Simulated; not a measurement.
# Co2As2, PBEsol +U: a self-consistent calculation at fixed positions

Program: an electronic-structure code (development build), plane waves with its own PAW datasets. The cell is a known structure type with other elements put in, at an estimated volume. It was generated, and needn't be a real material.

## Input

Lengths are in Å, energies in eV and positions fractional. Keys for the starting density, mixing and convergence are left out.

```yaml
crystal:
  lattice:
    - [5.15272101, 2.57636051, 2.57636051]
    - [2.57636051, 5.15272101, 2.57636051]
    - [2.57636051, 2.57636051, 5.15272101]
  atoms:
    - { symbol: Co, position: [0.0, 0.0, 0.0], spin: 4.0 }
    - { symbol: Co, position: [0.5, 0.5, 0.5], spin: 4.0 }
    - { symbol: As, position: [0.25, 0.25, 0.25] }
    - { symbol: As, position: [0.75, 0.75, 0.75] }
kpoints:
  mp_grid: { grid: [6, 6, 6], shift: [0.0, 0.0, 0.0] }
magnetization:
  spin_polarized: true
scf:
  occupations: { method: fermi_dirac, width: 0.044 }
hamiltonian:
  pseudopotentials: { kind: paw }
  xc: pbesol
  hubbard:
    projectors: all-electron-ortho-atomic
    sites: [{ species: Co, l: d, u_eff: 2.08 }]
basis:
  ecutwfc: 420
```

## Result

- Free energy: -19807.9661 eV per cell, -4951.9915 eV per atom (its zero depends on the PAW datasets)
- Energy extrapolated to zero smearing: -19807.9604 eV per cell
- Valence electrons: 64
- k-points at the start of the run: 32
- Spin: collinear
- Total spin moment of the cell: about 3.8 μB

Electrons near each atom are the smooth valence density's integral over a sphere (radii in Å: Co 1.39, As 1.40). The spheres may overlap, only waves up to 11 Å⁻¹ are summed, and the values aren't ionic charges. The spin moments are the program's own, from other spheres that don't overlap.

| Atom | Electrons | Spin moment, μB |
|---|---|---|
| Co 1 | 16.36 | 1.90 |
| Co 2 | 16.36 | 1.90 |
| As 3 | 14.09 | -0.05 |
| As 4 | 14.09 | -0.05 |

Long-wave Fourier components of the smooth valence density, as the integral over the cell of the density times exp(-iG·r), in electrons:

| h k l | d, Å | Re | Im |
|---|---|---|---|
| 2 2 2 | 2.975 | 5.10 | 0.00 |
| 0 1 1 | 2.975 | 5.01 | 0.00 |
| 1 1 0 | 2.975 | 5.01 | 0.00 |
| 1 0 1 | 2.975 | 5.01 | 0.00 |
| 1 2 1 | 2.576 | 40.9 | 0.00 |
| 1 1 2 | 2.576 | 40.9 | 0.00 |
| 2 1 1 | 2.576 | 40.9 | 0.00 |
| 2 3 3 | 1.822 | 30.7 | 0.00 |
| 3 3 2 | 1.822 | 30.7 | 0.00 |
| 3 2 3 | 1.822 | 30.7 | 0.00 |
| 1 -1 0 | 1.822 | 30.4 | 0.00 |
| 0 1 -1 | 1.822 | 30.4 | 0.00 |
| 1 0 -1 | 1.822 | 30.4 | 0.00 |
| 3 4 3 | 1.554 | 4.28 | 0.00 |

This state isn't known to be the ground state.
